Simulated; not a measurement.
# Ga11Pt2, LDA: a self-consistent calculation at fixed positions

Program: an electronic-structure code (development build), plane waves with its own PAW datasets. The cell is a crystal's, with a point defect. It was generated, and needn't be a real material.

## Input

Lengths are in Å, energies in eV and positions fractional. Keys for the starting density, mixing and convergence are left out.

```yaml
crystal:
  lattice:
    - [2.916779, 5.045642, -0.00798]
    - [2.879429, -5.02398, -0.024156]
    - [0.055471, -0.016194, -10.060888]
  atoms:
    - { symbol: Ga, position: [0.273871, 0.792842, 0.006311] }
    - { symbol: Ga, position: [0.776728, 0.237834, 0.999862] }
    - { symbol: Ga, position: [0.763989, 0.232881, 0.48685] }
    - { symbol: Ga, position: [0.278984, 0.761699, 0.493501] }
    - { symbol: Ga, position: [0.506209, 0.97752, 0.679133] }
    - { symbol: Ga, position: [0.978621, 0.482262, 0.835754] }
    - { symbol: Ga, position: [0.488511, 0.034899, 0.347869] }
    - { symbol: Ga, position: [0.014444, 0.539261, 0.184974] }
    - { symbol: Ga, position: [0.719885, 0.82992, 0.002638] }
    - { symbol: Ga, position: [0.329963, 0.193413, 0.990682] }
    - { symbol: Ga, position: [0.198408, 0.338513, 0.503828] }
    - { symbol: Pt, position: [0.517251, 0.549065, 0.750151] }
    - { symbol: Pt, position: [0.456873, 0.494154, 0.264136] }
kpoints:
  mp_grid: { grid: [4, 4, 2], shift: [0.5, 0.5, 0.5] }
magnetization:
  spin_polarized: false
scf:
  occupations: { method: fermi_dirac, width: 0.0901 }
  lower_state_search: "off"
hamiltonian:
  pseudopotentials: { kind: paw }
  xc: lda
basis:
  ecutwfc: 420
```

## Result

- Free energy: -65256.2993 eV per cell, -5019.7153 eV per atom (its zero depends on the PAW datasets)
- Energy extrapolated to zero smearing: -65256.2151 eV per cell
- Valence electrons: 179
- k-points at the start of the run: 16
- Spin: not polarised

Electrons near each atom are the smooth valence density's integral over a sphere (radii in Å: Ga 1.40, Pt 1.40). The spheres may overlap, only waves up to 11 Å⁻¹ are summed, and the values aren't ionic charges.

| Atom | Electrons |
|---|---|
| Ga 1 | 12.40 |
| Ga 2 | 12.60 |
| Ga 3 | 12.47 |
| Ga 4 | 12.55 |
| Ga 5 | 12.01 |
| Ga 6 | 12.14 |
| Ga 7 | 12.58 |
| Ga 8 | 11.90 |
| Ga 9 | 12.01 |
| Ga 10 | 12.04 |
| Ga 11 | 12.07 |
| Pt 12 | 16.71 |
| Pt 13 | 16.69 |

Long-wave Fourier components of the smooth valence density, as its integral over the cell times exp(-iG·r), in electrons:

| h k l | d, Å | Re | Im |
|---|---|---|---|
| 0 0 1 | 10.060 | 9.77 | -0.81 |
| 1 0 0 | 5.040 | -34.1 | -11.5 |
| 1 -1 0 | 5.035 | -35.6 | 15.3 |
| 0 0 2 | 5.030 | 24.5 | 8.51 |
| 0 1 0 | 5.007 | -19.8 | -5.85 |
| 1 0 1 | 4.520 | 4.85 | 9.98 |
| 1 -1 -1 | 4.508 | 12.6 | -13.3 |
| 0 1 1 | 4.503 | -6.49 | 11.0 |
| 1 -1 1 | 4.497 | 3.47 | -9.91 |
| 1 0 -1 | 4.491 | 19.9 | 14.4 |
| 0 1 -1 | 4.463 | 1.06 | 7.43 |
| 1 0 2 | 3.575 | 17.2 | -9.14 |
| 0 1 2 | 3.569 | 42.6 | -15.6 |
| 1 -1 -2 | 3.564 | -25.8 | 8.51 |

This state isn't known to be the ground state.
